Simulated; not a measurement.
# KSmS2, a composed functional +U: a self-consistent calculation at fixed positions

Program: an electronic-structure code (development build), plane waves with its own PAW datasets. The cell is a known structure type with other elements put in, at an estimated volume. It was generated, and needn't be a real material.

## Input

Lengths are in Å, energies in eV and positions fractional. Keys for the starting density, mixing and convergence are left out.

```yaml
crystal:
  lattice:
    - [1.989481, 3.445877, 0.0]
    - [-1.989481, 3.445877, 0.0]
    - [-1.989481, 1.148623, 7.744461]
  atoms:
    - { symbol: K, position: [0.0, 0.0, 0.0] }
    - { symbol: Sm, position: [0.5, 0.0, 0.5] }
    - { symbol: S, position: [0.2336, 0.5328, 0.7008] }
    - { symbol: S, position: [0.7664, 0.4672, 0.2992] }
kpoints:
  mp_grid: { grid: [5, 5, 3], shift: [0.0, 0.5, 0.0] }
magnetization:
  spin_polarized: false
scf:
  occupations: { method: methfessel_paxton, width: 0.1523 }
hamiltonian:
  pseudopotentials: { kind: paw }
  xc: { exchange: slater, correlation: lyp }
  hubbard:
    projectors: atomic
    sites: [{ species: Sm, l: f, u: 5.93, j: 0.77 }]
basis:
  ecutwfc: 420
```

## Result

- Free energy: -11155.6618 eV per cell, -2788.9155 eV per atom (its zero depends on the PAW datasets)
- Energy extrapolated to zero smearing: -11155.6611 eV per cell
- Valence electrons: 37
- k-points at the start of the run: 24
- Spin: not polarised

Electrons near each atom are the smooth valence density's integral over a sphere (radii in Å: K 1.40, Sm 1.40, S 1.32). The spheres may overlap, only waves up to 11 Å⁻¹ are summed, and the values aren't ionic charges.

| Atom | Electrons |
|---|---|
| K 1 | 7.83 |
| Sm 2 | 13.75 |
| S 3 | 5.28 |
| S 4 | 5.28 |

Eigenvalues of the Hubbard occupation matrices (for one spin):

- Sm 2 4f: 0.01 0.01 0.01 0.01 0.85 0.89 0.99

Long-wave Fourier components of the smooth valence density, as its integral over the cell times exp(-iG·r), in electrons:

| h k l | d, Å | Re | Im |
|---|---|---|---|
| 0 0 1 | 7.745 | -9.54 | 0.00 |
| 0 0 2 | 3.872 | 10.6 | 0.00 |
| 0 1 1 | 3.409 | -3.41 | 0.00 |
| 1 0 0 | 3.409 | -3.40 | 0.00 |
| 1 1 0 | 3.409 | -3.40 | 0.00 |
| 0 1 0 | 3.304 | 8.88 | 0.00 |
| 1 0 -1 | 3.304 | 8.88 | 0.00 |
| 1 1 1 | 3.304 | 8.88 | 0.00 |
| 0 1 2 | 2.964 | 18.3 | 0.00 |
| 1 0 1 | 2.964 | 18.3 | 0.00 |
| 1 1 -1 | 2.964 | 18.3 | 0.00 |
| 0 1 -1 | 2.768 | -1.13 | 0.00 |
| 1 0 -2 | 2.768 | -1.12 | 0.00 |
| 1 1 2 | 2.768 | -1.12 | 0.00 |

This state isn't known to be the ground state.
